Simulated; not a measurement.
# Te2Zr6Ni, PBE with spin-orbit coupling: a self-consistent calculation at fixed positions

Program: an electronic-structure code (development build), plane waves with its own PAW datasets. The cell is a known structure type with other elements put in, at an estimated volume. It was generated, and needn't be a real material.

## Input

Lengths are in Å, energies in eV and positions fractional. Keys for the starting density, mixing and convergence are left out.

```yaml
crystal:
  lattice:
    - [7.644811, 0.0, 0.0]
    - [-3.822405, 6.620604, 0.0]
    - [0.0, 0.0, 3.57629]
  atoms:
    - { symbol: Te, position: [0.3333, 0.6667, 0.5] }
    - { symbol: Te, position: [0.6667, 0.3333, 0.5] }
    - { symbol: Zr, position: [0.5961, 0.0, 0.0] }
    - { symbol: Zr, position: [0.4039, 0.4039, 0.0] }
    - { symbol: Zr, position: [0.0, 0.5961, 0.0] }
    - { symbol: Zr, position: [0.2428, 0.0, 0.5] }
    - { symbol: Zr, position: [0.7572, 0.7572, 0.5] }
    - { symbol: Zr, position: [0.0, 0.2428, 0.5] }
    - { symbol: Ni, position: [0.0, 0.0, 0.0] }
kpoints:
  mp_grid: { grid: [3, 3, 5], shift: [0.0, 0.0, 0.5] }
magnetization:
  noncollinear: true
  spin_orbit: true
scf:
  occupations: { method: fermi_dirac }
hamiltonian:
  pseudopotentials: { kind: paw_fr }
  xc: pbe
basis:
  ecutwfc: 420
```

## Result

- Free energy: -44918.6279 eV per cell, -4990.9587 eV per atom (its zero depends on the PAW datasets)
- Energy extrapolated to zero smearing: -44918.5219 eV per cell
- Valence electrons: 122
- k-points at the start of the run: 12
- Spin: spinor wavefunctions, with every site's spin moment under 0.01 μB

Electrons near each atom are the smooth valence density's integral over a sphere (radii in Å: Te 1.40, Zr 1.40, Ni 1.38). The spheres may overlap, only waves up to 11 Å⁻¹ are summed, and the values aren't ionic charges.

| Atom | Electrons |
|---|---|
| Te 1 | 14.42 |
| Te 2 | 14.42 |
| Zr 3 | 10.12 |
| Zr 4 | 10.12 |
| Zr 5 | 10.12 |
| Zr 6 | 10.18 |
| Zr 7 | 10.18 |
| Zr 8 | 10.18 |
| Ni 9 | 18.03 |

Long-wave Fourier components of the smooth valence density, as its integral over the cell times exp(-iG·r), in electrons:

| h k l | d, Å | Re | Im |
|---|---|---|---|
| 0 1 0 | 6.621 | 7.47 | 0.00 |
| 1 0 0 | 6.621 | 7.47 | 0.00 |
| 1 -1 0 | 6.621 | 7.46 | 0.00 |
| 1 1 0 | 3.822 | 20.8 | 1.24 |
| 1 -2 0 | 3.822 | 20.8 | 1.24 |
| 2 -1 0 | 3.822 | 20.8 | -1.24 |
| 0 0 1 | 3.576 | -6.69 | 0.00 |
| 0 2 0 | 3.310 | 8.79 | 0.00 |
| 2 0 0 | 3.310 | 8.79 | 0.00 |
| 2 -2 0 | 3.310 | 8.81 | 0.00 |
| 0 1 1 | 3.147 | 12.8 | 0.00 |
| 0 1 -1 | 3.147 | 12.8 | 0.00 |
| 1 0 1 | 3.147 | 12.8 | 0.00 |
| 1 0 -1 | 3.147 | 12.8 | 0.00 |

This state isn't known to be the ground state.
